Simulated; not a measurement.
# B3N6LiSr4, r2SCAN: a self-consistent calculation at fixed positions

Program: an electronic-structure code (development build), plane waves with its own PAW datasets. The cell is a slab in vacuum. It was generated, and needn't be a real material.

## Input

Lengths are in Å, energies in eV and positions fractional. Keys for the starting density, mixing and convergence are left out.

```yaml
crystal:
  lattice:
    - [6.318497, 0.0, 0.0]
    - [-1.71331, 5.993379, 0.0]
    - [0.0, 0.0, 17.334376]
  atoms:
    - { symbol: B, position: [0.217398, 0.830788, 0.101361] }
    - { symbol: B, position: [0.978148, 0.114622, 0.238246] }
    - { symbol: B, position: [0.694077, 0.366073, 0.096239] }
    - { symbol: "N", position: [0.075309, 0.910777, 0.0399] }
    - { symbol: "N", position: [0.818762, 0.940693, 0.237957] }
    - { symbol: "N", position: [0.30224, 0.73251, 0.156047] }
    - { symbol: "N", position: [0.17992, 0.286432, 0.231758] }
    - { symbol: "N", position: [0.782056, 0.21834, 0.042198] }
    - { symbol: "N", position: [0.603565, 0.411076, 0.150908] }
    - { symbol: Li, position: [0.488806, 0.584183, 0.233697] }
    - { symbol: Sr, position: [0.186175, 0.329857, 0.103009] }
    - { symbol: Sr, position: [0.447937, 0.099881, 0.231032] }
    - { symbol: Sr, position: [0.97073, 0.60457, 0.241025] }
    - { symbol: Sr, position: [0.703099, 0.814873, 0.101188] }
kpoints:
  mp_grid: { grid: [3, 3, 1], shift: [0.0, 0.5, 0.0] }
magnetization:
  spin_polarized: false
scf:
  occupations: { method: fermi_dirac }
  lower_state_search: "off"
hamiltonian:
  pseudopotentials: { kind: paw }
  xc: r2scan
basis:
  ecutwfc: 500
```

## Result

- Free energy: -17211.0534 eV per cell, -1229.3610 eV per atom (its zero depends on the PAW datasets)
- Energy extrapolated to zero smearing: -17210.9922 eV per cell
- Valence electrons: 82
- k-points at the start of the run: 5
- Spin: not polarised

Electrons near each atom are the smooth valence density's integral over a sphere (radii in Å: B 1.15, N 1.02, Li 1.40, Sr 1.40). The spheres may overlap, only waves up to 11 Å⁻¹ are summed, and the values aren't ionic charges.

| Atom | Electrons |
|---|---|
| B 1 | 3.91 |
| B 2 | 4.45 |
| B 3 | 4.57 |
| N 4 | 4.70 |
| N 5 | 5.20 |
| N 6 | 5.21 |
| N 7 | 5.12 |
| N 8 | 4.73 |
| N 9 | 5.42 |
| Li 10 | 2.97 |
| Sr 11 | 8.20 |
| Sr 12 | 8.23 |
| Sr 13 | 8.10 |
| Sr 14 | 8.15 |

Long-wave Fourier components of the smooth valence density, as its integral over the cell times exp(-iG·r), in electrons:

| h k l | d, Å | Re | Im |
|---|---|---|---|
| 0 0 1 | 17.334 | 39.0 | -60.5 |
| 0 0 2 | 8.667 | -20.3 | -42.0 |
| 1 0 0 | 6.075 | 4.71 | 0.17 |
| 0 1 0 | 5.993 | 2.71 | -2.55 |
| 0 0 3 | 5.778 | -17.2 | 0.84 |
| 1 0 1 | 5.733 | 0.65 | 0.04 |
| 1 0 -1 | 5.733 | 3.92 | 2.90 |
| 0 1 1 | 5.664 | 0.53 | -1.15 |
| 0 1 -1 | 5.664 | 3.33 | -1.06 |
| 1 -1 0 | 5.010 | 4.29 | 0.38 |
| 1 0 2 | 4.975 | 1.50 | 6.22 |
| 1 0 -2 | 4.975 | 3.04 | 1.66 |
| 0 1 2 | 4.930 | 2.79 | 2.03 |
| 0 1 -2 | 4.930 | 2.38 | -1.75 |

This state isn't known to be the ground state.
